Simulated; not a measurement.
# Mn4Fe8Si4, PBE: a self-consistent calculation at fixed positions

Program: an electronic-structure code (development build), plane waves with its own PAW datasets. The cell is strained, with displaced atoms. It was generated, and needn't be a real material.

## Input

Lengths are in Å, energies in eV and positions fractional. Keys for the starting density, mixing and convergence are left out.

```yaml
crystal:
  lattice:
    - [-5.652573, -0.023814, 0.024572]
    - [-0.024572, 0.106292, 5.665428]
    - [2.837814, 5.828065, 2.92672]
  atoms:
    - { symbol: Mn, position: [0.993339, 0.998482, 0.993855] }
    - { symbol: Mn, position: [0.501823, 0.503508, 0.990786] }
    - { symbol: Mn, position: [0.75225, 0.747345, 0.507625] }
    - { symbol: Mn, position: [0.259699, 0.237724, 0.499369] }
    - { symbol: Fe, position: [0.874985, 0.123532, 0.248296] }
    - { symbol: Fe, position: [0.365857, 0.622413, 0.248821] }
    - { symbol: Fe, position: [0.624094, 0.885035, 0.733726] }
    - { symbol: Fe, position: [0.121407, 0.363476, 0.744055] }
    - { symbol: Fe, position: [0.611432, 0.384286, 0.743547] }
    - { symbol: Fe, position: [0.130654, 0.889841, 0.74542] }
    - { symbol: Fe, position: [0.860066, 0.647506, 0.232296] }
    - { symbol: Fe, position: [0.3851, 0.117409, 0.255347] }
    - { symbol: Si, position: [0.759592, 0.236545, 0.501744] }
    - { symbol: Si, position: [0.242207, 0.75629, 0.505529] }
    - { symbol: Si, position: [0.001788, 0.508059, 0.001388] }
    - { symbol: Si, position: [0.497124, 0.010645, 0.996455] }
kpoints:
  mp_grid: { grid: [4, 4, 3], shift: [0.5, 0.0, 0.0] }
magnetization:
  spin_polarized: false
scf:
  occupations: { method: fermi_dirac }
  lower_state_search: "off"
hamiltonian:
  pseudopotentials: { kind: paw }
  xc: pbe
basis:
  ecutwfc: 420
```

## Result

- Free energy: -53983.8007 eV per cell, -3373.9875 eV per atom (its zero depends on the PAW datasets)
- Energy extrapolated to zero smearing: -53983.1416 eV per cell
- Valence electrons: 204
- k-points at the start of the run: 24
- Spin: not polarised

Electrons near each atom are the smooth valence density's integral over a sphere (radii in Å: Mn 1.40, Fe 1.40, Si 1.40). The spheres may overlap, only waves up to 11 Å⁻¹ are summed, and the values aren't ionic charges.

| Atom | Electrons |
|---|---|
| Mn 1 | 14.94 |
| Mn 2 | 14.88 |
| Mn 3 | 14.94 |
| Mn 4 | 14.99 |
| Fe 5 | 16.15 |
| Fe 6 | 16.04 |
| Fe 7 | 16.26 |
| Fe 8 | 16.14 |
| Fe 9 | 16.13 |
| Fe 10 | 16.25 |
| Fe 11 | 16.09 |
| Fe 12 | 16.13 |
| Si 13 | 3.83 |
| Si 14 | 3.83 |
| Si 15 | 3.71 |
| Si 16 | 3.84 |

Long-wave Fourier components of the smooth valence density, as the integral over the cell of the density times exp(-iG·r), in electrons:

| h k l | d, Å | Re | Im |
|---|---|---|---|
| 0 0 1 | 5.760 | -1.66 | 2.04 |
| 0 1 1 | 5.158 | -0.32 | 0.96 |
| 1 0 -1 | 5.092 | 1.11 | 1.66 |
| 1 0 0 | 5.057 | -2.35 | 0.56 |
| 0 1 0 | 5.008 | 4.70 | 0.42 |
| 1 1 0 | 4.018 | -0.06 | 0.39 |
| 1 -1 -1 | 3.983 | -0.02 | -2.30 |
| 1 1 1 | 3.327 | 42.2 | 1.19 |
| 1 -1 -2 | 3.326 | 34.8 | -2.57 |
| 1 1 -1 | 3.265 | 35.1 | -0.02 |
| 0 1 2 | 3.235 | 2.33 | 1.42 |
| 1 -1 0 | 3.228 | 41.5 | -0.96 |
| 1 0 -2 | 3.189 | -3.48 | 2.48 |
| 1 0 1 | 3.164 | 3.38 | 1.08 |

This state isn't known to be the ground state. Spin polarisation was switched off, and a magnetic state may lie much lower.
